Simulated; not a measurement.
# Zr4Cu2S8, PBE: a self-consistent calculation at fixed positions

Program: an electronic-structure code (development build), plane waves with its own PAW datasets. The cell is strained, with displaced atoms. It was generated, and needn't be a real material.

## Input

Lengths are in Å, energies in eV and positions fractional. Keys for the starting density, mixing and convergence are left out.

```yaml
crystal:
  lattice:
    - [-0.140536, 5.107804, 5.103735]
    - [5.11891, -0.120882, 5.084081]
    - [5.06472, 5.033961, -0.066693]
  atoms:
    - { symbol: Zr, position: [0.618701, 0.6245, 0.615921] }
    - { symbol: Zr, position: [0.13895, 0.59169, 0.639422] }
    - { symbol: Zr, position: [0.623214, 0.619566, 0.127285] }
    - { symbol: Zr, position: [0.613564, 0.115563, 0.652205] }
    - { symbol: Cu, position: [0.990383, 0.985081, 0.014204] }
    - { symbol: Cu, position: [0.238429, 0.265991, 0.240275] }
    - { symbol: S, position: [0.385567, 0.347816, 0.381875] }
    - { symbol: S, position: [0.394138, 0.867419, 0.853037] }
    - { symbol: S, position: [0.385596, 0.376454, 0.87175] }
    - { symbol: S, position: [0.87195, 0.384146, 0.855849] }
    - { symbol: S, position: [0.875942, 0.360477, 0.400145] }
    - { symbol: S, position: [0.902539, 0.861616, 0.882614] }
    - { symbol: S, position: [0.369558, 0.888022, 0.380215] }
    - { symbol: S, position: [0.856418, 0.88361, 0.391009] }
kpoints:
  mp_grid: { grid: [3, 3, 3], shift: [0.0, 0.5, 0.5] }
magnetization:
  spin_polarized: false
scf:
  occupations: { method: fermi_dirac }
  lower_state_search: "off"
hamiltonian:
  pseudopotentials: { kind: paw }
  xc: pbe
basis:
  ecutwfc: 420
```

## Result

- Free energy: -37219.5838 eV per cell, -2658.5417 eV per atom (its zero depends on the PAW datasets)
- Energy extrapolated to zero smearing: -37219.4936 eV per cell
- Valence electrons: 134
- k-points at the start of the run: 14
- Spin: not polarised

Electrons near each atom are the smooth valence density's integral over a sphere (radii in Å: Zr 1.40, Cu 1.40, S 1.32). The spheres may overlap, only waves up to 11 Å⁻¹ are summed, and the values aren't ionic charges.

| Atom | Electrons |
|---|---|
| Zr 1 | 10.26 |
| Zr 2 | 10.06 |
| Zr 3 | 9.97 |
| Zr 4 | 10.17 |
| Cu 5 | 18.96 |
| Cu 6 | 19.03 |
| S 7 | 5.56 |
| S 8 | 5.58 |
| S 9 | 5.68 |
| S 10 | 5.54 |
| S 11 | 5.54 |
| S 12 | 5.66 |
| S 13 | 5.46 |
| S 14 | 5.51 |

Long-wave Fourier components of the smooth valence density, as its integral over the cell times exp(-iG·r), in electrons:

| h k l | d, Å | Re | Im |
|---|---|---|---|
| 1 0 0 | 6.024 | 3.05 | -3.56 |
| 0 1 0 | 5.994 | 1.68 | -4.17 |
| 0 0 1 | 5.911 | 4.34 | -2.36 |
| 1 1 1 | 5.809 | 4.62 | 7.38 |
| 0 1 1 | 5.159 | 0.29 | 0.72 |
| 1 0 1 | 5.128 | 1.85 | -2.98 |
| 1 1 0 | 5.127 | -2.02 | 2.94 |
| 1 -1 0 | 3.708 | 31.4 | 3.27 |
| 1 0 -1 | 3.668 | 31.2 | 3.22 |
| 0 1 -1 | 3.643 | 30.6 | 2.59 |
| 2 1 1 | 3.608 | 31.1 | 5.18 |
| 1 2 1 | 3.606 | 30.8 | 2.48 |
| 1 1 2 | 3.570 | 30.8 | -0.65 |
| 1 -1 -1 | 3.152 | 22.3 | 24.3 |

This state isn't known to be the ground state.
